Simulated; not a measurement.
# GdIr2Ge2, PBE: a self-consistent calculation at fixed positions

Program: an electronic-structure code (development build), plane waves with its own PAW datasets. The cell is a known structure type with other elements put in, then strained and with its atoms displaced. It was generated, and needn't be a real material.

## Input

Lengths are in Å, energies in eV and positions fractional. Keys for the starting density, mixing and convergence are left out.

```yaml
crystal:
  lattice:
    - [-0.006519, 4.249442, 0.000228]
    - [4.228181, -0.006519, -0.01448]
    - [2.127688, 2.121196, -4.995191]
  atoms:
    - { symbol: Gd, position: [0.010307, 0.995677, 0.998964] }
    - { symbol: Ir, position: [0.749277, 0.254926, 0.497318] }
    - { symbol: Ir, position: [0.255676, 0.756729, 0.490066] }
    - { symbol: Ge, position: [0.371833, 0.363766, 0.259406] }
    - { symbol: Ge, position: [0.638236, 0.631882, 0.729104] }
kpoints:
  mp_grid: { grid: [5, 5, 4], shift: [0.0, 0.5, 0.5] }
magnetization:
  spin_polarized: true
scf:
  occupations: { method: fermi_dirac }
hamiltonian:
  pseudopotentials: { kind: paw }
  xc: pbe
basis:
  ecutwfc: 420
```

## Result

- Free energy: -41796.2301 eV per cell, -8359.2460 eV per atom (its zero depends on the PAW datasets)
- Energy extrapolated to zero smearing: -41796.1825 eV per cell
- Valence electrons: 80
- k-points at the start of the run: 50
- Spin: collinear
- Total spin moment of the cell: about 7.0 μB

Electrons near each atom are the smooth valence density's integral over a sphere (radii in Å: Gd 1.40, Ir 1.40, Ge 1.40). The spheres may overlap, only waves up to 11 Å⁻¹ are summed, and the values aren't ionic charges. The spin moments are the program's own, from other spheres that don't overlap.

| Atom | Electrons | Spin moment, μB |
|---|---|---|
| Gd 1 | 15.64 | 6.92 |
| Ir 2 | 16.24 | 0.01 |
| Ir 3 | 16.24 | 0.01 |
| Ge 4 | 13.64 | -0.01 |
| Ge 5 | 13.62 | -0.01 |

Long-wave Fourier components of the smooth valence density, as its integral over the cell times exp(-iG·r), in electrons:

| h k l | d, Å | Re | Im |
|---|---|---|---|
| 0 0 1 | 4.988 | -15.7 | -1.09 |
| 1 0 0 | 3.910 | -2.66 | -0.35 |
| 1 0 1 | 3.909 | -2.36 | -0.81 |
| 0 1 1 | 3.902 | -1.92 | -0.32 |
| 0 1 0 | 3.883 | -1.92 | 0.14 |
| 1 -1 0 | 3.002 | 9.63 | -2.27 |
| 1 1 1 | 2.993 | 9.68 | 0.28 |
| 0 1 2 | 2.623 | 22.5 | 1.55 |
| 1 0 -1 | 2.619 | 24.1 | -1.66 |
| 1 0 2 | 2.619 | 23.7 | 0.13 |
| 0 1 -1 | 2.605 | 22.9 | -0.09 |
| 1 -1 -1 | 2.578 | 24.1 | -1.05 |
| 1 1 2 | 2.572 | 24.2 | 0.15 |
| 1 -1 1 | 2.567 | 23.8 | 0.28 |

This state isn't known to be the ground state.
